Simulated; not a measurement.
# Tb2Al4Ge4, r2SCAN: a self-consistent calculation at fixed positions

Program: an electronic-structure code (development build), plane waves with its own PAW datasets. The cell matches entry 1537022 of the Crystallography Open Database, at 0.966 times its volume per atom.

## Input

Lengths are in Å, energies in eV and positions fractional. Keys for the starting density, mixing and convergence are left out.

```yaml
crystal:
  lattice:
    - [4.18968227, 0.0, 0.0]
    - [-2.09484114, 3.62837557, 0.0]
    - [0.0, 0.0, 13.17011497]
  atoms:
    - { symbol: Tb, position: [0.0, 0.0, 0.0], spin: 6.0 }
    - { symbol: Tb, position: [0.0, 0.0, 0.5], spin: -6.0 }
    - { symbol: Al, position: [0.3333, 0.6667, 0.3219], spin: 0.0 }
    - { symbol: Al, position: [0.3333, 0.6667, 0.8219], spin: 0.0 }
    - { symbol: Al, position: [0.6667, 0.3333, 0.1781], spin: 0.0 }
    - { symbol: Al, position: [0.6667, 0.3333, 0.6781], spin: 0.0 }
    - { symbol: Ge, position: [0.3333, 0.6667, 0.12925], spin: 0.0 }
    - { symbol: Ge, position: [0.3333, 0.6667, 0.62925], spin: 0.0 }
    - { symbol: Ge, position: [0.6667, 0.3333, 0.37075], spin: 0.0 }
    - { symbol: Ge, position: [0.6667, 0.3333, 0.87075], spin: 0.0 }
kpoints:
  mp_grid: { grid: [5, 5, 2], shift: [0.0, 0.0, 0.0] }
magnetization:
  spin_polarized: true
scf:
  occupations: { method: fermi_dirac }
hamiltonian:
  pseudopotentials: { kind: paw }
  xc: r2scan
basis:
  ecutwfc: 500
```

## Result

- Free energy: -39292.1466 eV per cell, -3929.2147 eV per atom (its zero depends on the PAW datasets)
- Energy extrapolated to zero smearing: -39292.0697 eV per cell
- Valence electrons: 106
- k-points at the start of the run: 18
- Spin: collinear
- Total spin moment of the cell: about 0.0 μB

Electrons near each atom are the smooth valence density's integral over a sphere (radii in Å: Tb 1.40, Al 1.40, Ge 1.40). The spheres may overlap, only waves up to 11 Å⁻¹ are summed, and the values aren't ionic charges. The spin moments are the program's own, from other spheres that don't overlap.

| Atom | Electrons | Spin moment, μB |
|---|---|---|
| Tb 1 | 16.71 | 5.92 |
| Tb 2 | 16.71 | -5.92 |
| Al 3 | 2.25 | 0.01 |
| Al 4 | 2.25 | -0.01 |
| Al 5 | 2.25 | -0.01 |
| Al 6 | 2.25 | 0.01 |
| Ge 7 | 13.37 | -0.01 |
| Ge 8 | 13.37 | 0.01 |
| Ge 9 | 13.37 | 0.01 |
| Ge 10 | 13.37 | -0.01 |

Long-wave Fourier components of the smooth valence density, as its integral over the cell times exp(-iG·r), in electrons:

| h k l | d, Å | Re | Im |
|---|---|---|---|
| 0 0 2 | 6.585 | 25.4 | 0.00 |
| 0 1 0 | 3.628 | 2.84 | 0.00 |
| 1 0 0 | 3.628 | 2.84 | 0.00 |
| 1 -1 0 | 3.628 | 2.81 | 0.00 |
| 0 0 4 | 3.292 | -16.9 | 0.00 |
| 0 1 2 | 3.178 | 59.0 | 0.00 |
| 0 1 -2 | 3.178 | -7.39 | 0.00 |
| 1 0 2 | 3.178 | -7.39 | 0.00 |
| 1 0 -2 | 3.178 | 59.0 | 0.00 |
| 1 -1 2 | 3.178 | 59.0 | 0.00 |
| 1 -1 -2 | 3.178 | -7.37 | 0.00 |
| 0 1 4 | 2.438 | 33.1 | 0.00 |
| 0 1 -4 | 2.438 | 39.0 | 0.00 |
| 1 0 4 | 2.438 | 39.0 | 0.00 |

This state isn't known to be the ground state. An open f shell has many self-consistent states, and a run often ends in a higher one.
